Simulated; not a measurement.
# AgPt9Bi6, a composed functional: a self-consistent calculation at fixed positions

Program: an electronic-structure code (development build), plane waves with its own PAW datasets. The cell is a known structure type with other elements put in, at an estimated volume, with no exact symmetry. It was generated, and needn't be a real material.

## Input

Lengths are in Å, energies in eV and positions fractional. Keys for the starting density, mixing and convergence are left out.

```yaml
crystal:
  lattice:
    - [-0.00085213, 3.81781094, 0.00124973]
    - [6.54241905, -1.91036299, 0.00318477]
    - [1.80966925, -0.004921, -13.80927542]
  atoms:
    - { symbol: Ag, position: [0.538097, 0.014577, 0.490662] }
    - { symbol: Pt, position: [0.078574, 0.1657, 0.780406] }
    - { symbol: Pt, position: [0.852648, 0.821099, 0.228848] }
    - { symbol: Pt, position: [0.248404, 0.415006, 0.139245] }
    - { symbol: Pt, position: [0.838218, 0.592708, 0.889927] }
    - { symbol: Bi, position: [0.474665, 0.919466, 0.807249] }
    - { symbol: Bi, position: [0.614488, 0.134373, 0.184211] }
    - { symbol: Bi, position: [0.117798, 0.303795, 0.919025] }
    - { symbol: Bi, position: [0.86409, 0.686039, 0.062144] }
    - { symbol: Pt, position: [0.100102, 0.278483, 0.535148] }
    - { symbol: Pt, position: [0.873808, 0.712144, 0.456238] }
    - { symbol: Pt, position: [0.4884, 0.003812, 0.991257] }
    - { symbol: Bi, position: [0.241296, 0.488178, 0.3753] }
    - { symbol: Bi, position: [0.687021, 0.493347, 0.63844] }
    - { symbol: Pt, position: [0.331476, 0.757285, 0.662381] }
    - { symbol: Pt, position: [0.628768, 0.239571, 0.332097] }
kpoints:
  mp_grid: { grid: [5, 3, 2], shift: [0.0, 0.0, 0.0] }
magnetization:
  spin_polarized: false
scf:
  occupations: { method: fermi_dirac }
  lower_state_search: "off"
hamiltonian:
  pseudopotentials: { kind: paw }
  xc:
    exchange: { pbe: { weight: 1.0, kappa: 0.991, mu: 0.2288 } }
    correlation: lda
basis:
  ecutwfc: 420
```

## Result

- Free energy: -196455.7220 eV per cell, -12278.4826 eV per atom (its zero depends on the PAW datasets)
- Energy extrapolated to zero smearing: -196455.6024 eV per cell
- Valence electrons: 271
- k-points at the start of the run: 16
- Spin: not polarised

Electrons near each atom are the smooth valence density's integral over a sphere (radii in Å: Ag 1.40, Pt 1.40, Bi 1.40). The spheres may overlap, only waves up to 11 Å⁻¹ are summed, and the values aren't ionic charges.

| Atom | Electrons |
|---|---|
| Ag 1 | 18.25 |
| Pt 2 | 17.56 |
| Pt 3 | 17.01 |
| Pt 4 | 17.14 |
| Pt 5 | 17.21 |
| Bi 6 | 13.31 |
| Bi 7 | 13.34 |
| Bi 8 | 13.35 |
| Bi 9 | 13.07 |
| Pt 10 | 17.12 |
| Pt 11 | 16.97 |
| Pt 12 | 17.09 |
| Bi 13 | 13.13 |
| Bi 14 | 12.97 |
| Pt 15 | 17.22 |
| Pt 16 | 17.45 |

Long-wave Fourier components of the smooth valence density, as its integral over the cell times exp(-iG·r), in electrons:

| h k l | d, Å | Re | Im |
|---|---|---|---|
| 0 0 1 | 13.810 | -5.15 | -1.14 |
| 0 0 2 | 6.905 | 11.1 | 7.67 |
| 0 1 0 | 6.487 | 1.17 | -5.95 |
| 0 1 1 | 6.188 | -4.49 | 6.41 |
| 0 1 -1 | 5.599 | 11.5 | -3.06 |
| 0 1 2 | 5.066 | 7.61 | 8.89 |
| 0 0 3 | 4.603 | -24.7 | 3.07 |
| 0 1 -2 | 4.449 | -15.8 | -1.89 |
| 0 1 3 | 4.007 | -9.37 | 8.11 |
| 1 -1 0 | 3.663 | -12.6 | 4.41 |
| 1 0 0 | 3.662 | -3.03 | 9.14 |
| 1 -1 -1 | 3.574 | 13.9 | -0.23 |
| 1 0 1 | 3.572 | 26.6 | 5.39 |
| 0 1 -3 | 3.544 | -24.0 | 14.1 |

This state isn't known to be the ground state.
